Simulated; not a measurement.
# Ni4CeCd, PBE: a self-consistent calculation at fixed positions

Program: an electronic-structure code (development build), plane waves with its own PAW datasets. The cell is strained, with displaced atoms. It was generated, and needn't be a real material.

## Input

Lengths are in Å, energies in eV and positions fractional. Keys for the starting density, mixing and convergence are left out.

```yaml
crystal:
  lattice:
    - [-0.036031, 3.410527, 3.509948]
    - [3.403566, -0.081577, 3.555494]
    - [3.344995, 3.397503, -0.023006]
  atoms:
    - { symbol: Ni, position: [0.628739, 0.626515, 0.611898] }
    - { symbol: Ni, position: [0.128447, 0.610073, 0.62952] }
    - { symbol: Ni, position: [0.638365, 0.612218, 0.120184] }
    - { symbol: Ni, position: [0.648705, 0.11623, 0.617229] }
    - { symbol: Ce, position: [0.23935, 0.248366, 0.257618] }
    - { symbol: Cd, position: [0.987688, 0.015192, 0.002574] }
kpoints:
  mp_grid: { grid: [5, 5, 5], shift: [0.5, 0.5, 0.0] }
magnetization:
  spin_polarized: false
scf:
  occupations: { method: fermi_dirac }
  lower_state_search: "off"
hamiltonian:
  pseudopotentials: { kind: paw }
  xc: pbe
basis:
  ecutwfc: 420
```

## Result

- Free energy: -38190.7166 eV per cell, -6365.1194 eV per atom (its zero depends on the PAW datasets)
- Energy extrapolated to zero smearing: -38190.6505 eV per cell
- Valence electrons: 104
- k-points at the start of the run: 63
- Spin: not polarised

Electrons near each atom are the smooth valence density's integral over a sphere (radii in Å: Ni 1.38, Ce 1.40, Cd 1.40). The spheres may overlap, only waves up to 11 Å⁻¹ are summed, and the values aren't ionic charges.

| Atom | Electrons |
|---|---|
| Ni 1 | 17.99 |
| Ni 2 | 17.99 |
| Ni 3 | 18.00 |
| Ni 4 | 17.97 |
| Ce 5 | 9.56 |
| Cd 6 | 18.97 |

Long-wave Fourier components of the smooth valence density, as its integral over the cell times exp(-iG·r), in electrons:

| h k l | d, Å | Re | Im |
|---|---|---|---|
| 0 1 0 | 4.066 | -6.97 | 12.0 |
| 1 0 0 | 3.997 | -2.74 | 18.4 |
| 0 0 1 | 3.973 | -6.91 | 13.7 |
| 1 1 1 | 3.939 | -6.30 | -15.0 |
| 1 1 0 | 3.544 | 8.77 | -0.83 |
| 1 0 1 | 3.443 | 9.87 | 0.84 |
| 0 1 1 | 3.391 | 7.80 | -1.50 |
| 0 1 -1 | 2.494 | 14.5 | -1.06 |
| 1 2 1 | 2.458 | 14.2 | 0.99 |
| 1 -1 0 | 2.450 | 14.3 | 3.85 |
| 2 1 1 | 2.446 | 14.1 | -2.85 |
| 1 0 -1 | 2.443 | 14.0 | -0.96 |
| 1 1 2 | 2.384 | 14.0 | -2.63 |
| 1 2 0 | 2.143 | 26.8 | 15.2 |

This state isn't known to be the ground state.
